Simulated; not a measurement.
# Cu2Br6Rb2, PBE: a self-consistent calculation at fixed positions

Program: an electronic-structure code (development build), plane waves with its own PAW datasets. The cell is a known structure type with other elements put in, at an estimated volume. It was generated, and needn't be a real material.

## Input

Lengths are in Å, energies in eV and positions fractional. Keys for the starting density, mixing and convergence are left out.

```yaml
crystal:
  lattice:
    - [5.1456845, 0.0, 0.0]
    - [0.0, 5.1456845, 0.0]
    - [0.0, 0.0, 10.29136899]
  atoms:
    - { symbol: Cu, position: [0.0, 0.0, 0.0], spin: 1.0 }
    - { symbol: Cu, position: [0.0, 0.0, 0.5], spin: -1.0 }
    - { symbol: Br, position: [0.5, 0.0, 0.0] }
    - { symbol: Br, position: [0.5, 0.0, 0.5] }
    - { symbol: Br, position: [0.0, 0.5, 0.0] }
    - { symbol: Br, position: [0.0, 0.5, 0.5] }
    - { symbol: Br, position: [0.0, 0.0, 0.25] }
    - { symbol: Br, position: [0.0, 0.0, 0.75] }
    - { symbol: Rb, position: [0.5, 0.5, 0.25] }
    - { symbol: Rb, position: [0.5, 0.5, 0.75] }
kpoints:
  mp_grid: { grid: [4, 4, 2], shift: [0.5, 0.5, 0.5] }
magnetization:
  spin_polarized: true
scf:
  occupations: { method: fermi_dirac, width: 0.0106 }
hamiltonian:
  pseudopotentials: { kind: paw }
  xc: pbe
basis:
  ecutwfc: 420
```

## Result

- Free energy: -36492.9185 eV per cell, -3649.2918 eV per atom (its zero depends on the PAW datasets)
- Energy extrapolated to zero smearing: -36492.9164 eV per cell
- Valence electrons: 98
- k-points at the start of the run: 3
- Spin: collinear
- Total spin moment of the cell: about 0.5 μB

Electrons near each atom are the smooth valence density's integral over a sphere (radii in Å: Cu 1.40, Br 1.40, Rb 1.40). The spheres may overlap, only waves up to 11 Å⁻¹ are summed, and the values aren't ionic charges. The spin moments are the program's own, from other spheres that don't overlap.

| Atom | Electrons | Spin moment, μB |
|---|---|---|
| Cu 1 | 18.29 | 0.12 |
| Cu 2 | 18.29 | 0.12 |
| Br 3 | 6.12 | 0.04 |
| Br 4 | 6.12 | 0.04 |
| Br 5 | 6.12 | 0.04 |
| Br 6 | 6.12 | 0.04 |
| Br 7 | 6.12 | 0.04 |
| Br 8 | 6.12 | 0.04 |
| Rb 9 | 7.41 | 0.00 |
| Rb 10 | 7.41 | 0.00 |

Long-wave Fourier components of the smooth valence density, as its integral over the cell times exp(-iG·r), in electrons:

| h k l | d, Å | Re | Im |
|---|---|---|---|
| 0 1 0 | 5.146 | 31.3 | 0.00 |
| 1 0 0 | 5.146 | 31.3 | 0.00 |
| 0 0 2 | 5.146 | 31.3 | 0.00 |
| 1 1 0 | 3.639 | 33.6 | 0.00 |
| 1 -1 0 | 3.639 | 33.6 | 0.00 |
| 0 1 2 | 3.639 | 33.6 | 0.00 |
| 0 1 -2 | 3.639 | 33.6 | 0.00 |
| 1 0 2 | 3.639 | 33.6 | 0.00 |
| 1 0 -2 | 3.639 | 33.6 | 0.00 |
| 1 1 2 | 2.971 | 3.79 | 0.00 |
| 1 1 -2 | 2.971 | 3.79 | 0.00 |
| 1 -1 2 | 2.971 | 3.79 | 0.00 |
| 1 -1 -2 | 2.971 | 3.79 | 0.00 |
| 0 2 0 | 2.573 | 45.5 | 0.00 |

This state isn't known to be the ground state.
